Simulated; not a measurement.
# Pr2Zn4B4, PBE: a self-consistent calculation at fixed positions

Program: an electronic-structure code (development build), plane waves with its own PAW datasets. The cell is a known structure type with other elements put in, at an estimated volume. It was generated, and needn't be a real material.

## Input

Lengths are in Å, energies in eV and positions fractional. Keys for the starting density, mixing and convergence are left out.

```yaml
crystal:
  lattice:
    - [1.88143906, 5.64431817, -4.93871214]
    - [3.76287912, 0.0, 0.0]
    - [-1.88143906, 1.88144006, 4.93871214]
  atoms:
    - { symbol: Pr, position: [0.0, 0.0, 0.0] }
    - { symbol: Pr, position: [0.5, 0.0, 0.5] }
    - { symbol: Zn, position: [0.125, 0.25, 0.625] }
    - { symbol: Zn, position: [0.625, 0.25, 0.125] }
    - { symbol: Zn, position: [0.375, 0.75, 0.875] }
    - { symbol: Zn, position: [0.875, 0.75, 0.375] }
    - { symbol: B, position: [0.3125, 0.375, 0.0625] }
    - { symbol: B, position: [0.8125, 0.375, 0.5625] }
    - { symbol: B, position: [0.1875, 0.625, 0.4375] }
    - { symbol: B, position: [0.6875, 0.625, 0.9375] }
kpoints:
  mp_grid: { grid: [3, 5, 4], shift: [0.0, 0.0, 0.0] }
magnetization:
  spin_polarized: true
scf:
  occupations: { method: fermi_dirac }
hamiltonian:
  pseudopotentials: { kind: paw }
  xc: pbe
basis:
  ecutwfc: 420
```

## Result

- Free energy: -27768.9435 eV per cell, -2776.8943 eV per atom (its zero depends on the PAW datasets)
- Energy extrapolated to zero smearing: -27768.7480 eV per cell
- Valence electrons: 86
- k-points at the start of the run: 31 (the crystal's symmetry wasn't imposed)
- Spin: collinear
- Total spin moment of the cell: about 0.0 μB

Electrons near each atom are the smooth valence density's integral over a sphere (radii in Å: Pr 1.40, Zn 1.40, B 1.15). The spheres may overlap, only waves up to 11 Å⁻¹ are summed, and the values aren't ionic charges. The spin moments are the program's own, from other spheres that don't overlap.

| Atom | Electrons | Spin moment, μB |
|---|---|---|
| Pr 1 | 10.51 | -1.91 |
| Pr 2 | 10.51 | 1.91 |
| Zn 3 | 11.81 | 0.00 |
| Zn 4 | 11.81 | 0.00 |
| Zn 5 | 11.81 | 0.00 |
| Zn 6 | 11.81 | 0.00 |
| B 7 | 2.65 | -0.01 |
| B 8 | 2.65 | 0.01 |
| B 9 | 2.65 | 0.01 |
| B 10 | 2.65 | -0.01 |

Long-wave Fourier components of the smooth valence density, as its integral over the cell times exp(-iG·r), in electrons:

| h k l | d, Å | Re | Im |
|---|---|---|---|
| 1 0 -1 | 4.939 | -22.8 | 0.00 |
| 0 1 0 | 3.516 | 8.80 | 0.00 |
| 1 0 1 | 3.516 | 8.81 | 0.00 |
| 1 1 -1 | 3.516 | 8.79 | 0.00 |
| 2 0 0 | 3.516 | 8.81 | 0.00 |
| 1 -1 1 | 2.661 | -18.0 | 0.00 |
| 2 1 0 | 2.661 | -18.0 | 0.00 |
| 1 -1 -1 | 2.478 | 10.8 | 0.00 |
| 0 0 2 | 2.478 | 10.8 | 0.00 |
| 2 1 -2 | 2.478 | 10.8 | 0.00 |
| 3 0 -1 | 2.478 | 10.8 | 0.00 |
| 2 0 -2 | 2.469 | 33.9 | 0.00 |
| 1 1 1 | 2.342 | 35.9 | 0.00 |
| 0 1 -2 | 2.342 | 35.9 | 0.00 |

This state isn't known to be the ground state. An open f shell has many self-consistent states, and a run often ends in a higher one.
